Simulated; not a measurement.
# LuO5RuBa2, a composed functional: a self-consistent calculation at fixed positions

Program: an electronic-structure code (development build), plane waves with its own PAW datasets. The cell is a crystal's, with a point defect. It was generated, and needn't be a real material.

## Input

Lengths are in Å, energies in eV and positions fractional. Keys for the starting density, mixing and convergence are left out.

```yaml
crystal:
  lattice:
    - [0.088884, 3.990039, 4.068837]
    - [4.100102, 0.07581, 4.081911]
    - [4.154843, 4.057855, 0.021068]
  atoms:
    - { symbol: Lu, position: [0.025837, 0.001453, 0.981745] }
    - { symbol: O, position: [0.71471, 0.284955, 0.246947] }
    - { symbol: O, position: [0.248474, 0.758731, 0.737996] }
    - { symbol: O, position: [0.70503, 0.247563, 0.751393] }
    - { symbol: O, position: [0.275323, 0.252555, 0.718744] }
    - { symbol: O, position: [0.691487, 0.759921, 0.28369] }
    - { symbol: Ru, position: [0.502324, 0.536869, 0.475361] }
    - { symbol: Ba, position: [0.295271, 0.257578, 0.190393] }
    - { symbol: Ba, position: [0.74892, 0.750335, 0.764279] }
kpoints:
  mp_grid: { grid: [4, 4, 4], shift: [0.5, 0.0, 0.0] }
magnetization:
  spin_polarized: false
scf:
  occupations: { method: fermi_dirac, width: 0.0134 }
  lower_state_search: "off"
hamiltonian:
  pseudopotentials: { kind: paw }
  xc:
    exchange: { pbe: { weight: 1.0, kappa: 1.271, mu: 0.1949 } }
    correlation: lda
basis:
  ecutwfc: 420
```

## Result

- Free energy: -35570.6021 eV per cell, -3952.2891 eV per atom (its zero depends on the PAW datasets)
- Energy extrapolated to zero smearing: -35570.5995 eV per cell
- Valence electrons: 91
- k-points at the start of the run: 32
- Spin: not polarised

Electrons near each atom are the smooth valence density's integral over a sphere (radii in Å: Lu 1.40, O 0.95, Ru 1.40, Ba 1.40). The spheres may overlap, only waves up to 11 Å⁻¹ are summed, and the values aren't ionic charges.

| Atom | Electrons |
|---|---|
| Lu 1 | 23.43 |
| O 2 | 5.74 |
| O 3 | 5.82 |
| O 4 | 5.77 |
| O 5 | 5.77 |
| O 6 | 5.92 |
| Ru 7 | 16.30 |
| Ba 8 | 7.53 |
| Ba 9 | 7.47 |

Long-wave Fourier components of the smooth valence density, as its integral over the cell times exp(-iG·r), in electrons:

| h k l | d, Å | Re | Im |
|---|---|---|---|
| 1 1 1 | 4.741 | 5.50 | 5.07 |
| 0 0 1 | 4.709 | 8.61 | 6.40 |
| 0 1 0 | 4.623 | 7.73 | -2.79 |
| 1 0 0 | 4.604 | 0.79 | 1.71 |
| 0 1 1 | 4.081 | 26.1 | 0.47 |
| 1 1 0 | 4.065 | 26.0 | -3.85 |
| 1 0 1 | 3.984 | 36.3 | 2.05 |
| 1 1 2 | 2.903 | 27.8 | 0.96 |
| 1 2 1 | 2.892 | 18.6 | -2.18 |
| 1 0 -1 | 2.868 | 18.5 | -7.94 |
| 2 1 1 | 2.848 | 28.1 | -8.06 |
| 0 1 -1 | 2.843 | 26.6 | -8.09 |
| 1 -1 0 | 2.801 | 26.7 | -3.30 |
| 1 2 2 | 2.485 | 9.83 | 5.81 |

This state isn't known to be the ground state.
